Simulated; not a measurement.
# Ni4Pb4S4, PBE: a self-consistent calculation at fixed positions

Program: an electronic-structure code (development build), plane waves with its own PAW datasets. The cell is a known structure type with other elements put in, at an estimated volume. It was generated, and needn't be a real material.

## Input

Lengths are in Å, energies in eV and positions fractional. Keys for the starting density, mixing and convergence are left out.

```yaml
crystal:
  lattice:
    - [5.998899, 0.0, 0.0]
    - [0.0, 5.998899, 0.0]
    - [0.0, 0.0, 5.998899]
  atoms:
    - { symbol: Ni, position: [0.976, 0.976, 0.976] }
    - { symbol: Ni, position: [0.524, 0.024, 0.476] }
    - { symbol: Ni, position: [0.476, 0.524, 0.024] }
    - { symbol: Ni, position: [0.024, 0.476, 0.524] }
    - { symbol: Pb, position: [0.375, 0.125, 0.875] }
    - { symbol: Pb, position: [0.125, 0.875, 0.375] }
    - { symbol: Pb, position: [0.875, 0.375, 0.125] }
    - { symbol: Pb, position: [0.625, 0.625, 0.625] }
    - { symbol: S, position: [0.39, 0.39, 0.39] }
    - { symbol: S, position: [0.11, 0.61, 0.89] }
    - { symbol: S, position: [0.89, 0.11, 0.61] }
    - { symbol: S, position: [0.61, 0.89, 0.11] }
kpoints:
  mp_grid: { grid: [3, 3, 3], shift: [0.0, 0.0, 0.0] }
magnetization:
  spin_polarized: false
scf:
  occupations: { method: fermi_dirac }
  lower_state_search: "off"
hamiltonian:
  pseudopotentials: { kind: paw }
  xc: pbe
basis:
  ecutwfc: 420
```

## Result

- Free energy: -74594.3577 eV per cell, -6216.1965 eV per atom (its zero depends on the PAW datasets)
- Energy extrapolated to zero smearing: -74594.2748 eV per cell
- Valence electrons: 152
- k-points at the start of the run: 4
- Spin: not polarised

Electrons near each atom are the smooth valence density's integral over a sphere (radii in Å: Ni 1.38, Pb 1.40, S 1.32). The spheres may overlap, only waves up to 11 Å⁻¹ are summed, and the values aren't ionic charges.

| Atom | Electrons |
|---|---|
| Ni 1 | 17.76 |
| Ni 2 | 17.76 |
| Ni 3 | 17.76 |
| Ni 4 | 17.76 |
| Pb 5 | 12.19 |
| Pb 6 | 12.19 |
| Pb 7 | 12.19 |
| Pb 8 | 12.19 |
| S 9 | 5.44 |
| S 10 | 5.44 |
| S 11 | 5.44 |
| S 12 | 5.44 |

Long-wave Fourier components of the smooth valence density, as its integral over the cell times exp(-iG·r), in electrons:

| h k l | d, Å | Re | Im |
|---|---|---|---|
| 0 1 1 | 4.242 | 0.00 | -2.86 |
| 0 1 -1 | 4.242 | 0.00 | -2.86 |
| 1 0 1 | 4.242 | 0.00 | -2.86 |
| 1 0 -1 | 4.242 | 0.00 | 2.86 |
| 1 1 0 | 4.242 | 0.00 | -2.86 |
| 1 -1 0 | 4.242 | 0.00 | -2.86 |
| 1 1 1 | 3.463 | 38.1 | -8.94 |
| 1 1 -1 | 3.463 | 38.1 | 8.94 |
| 1 -1 1 | 3.463 | 38.1 | 8.94 |
| 1 -1 -1 | 3.463 | 38.1 | -8.94 |
| 0 0 2 | 2.999 | 54.0 | 0.00 |
| 0 2 0 | 2.999 | 54.0 | 0.00 |
| 2 0 0 | 2.999 | 54.0 | 0.00 |
| 0 1 2 | 2.683 | 0.00 | 27.2 |

This state isn't known to be the ground state.
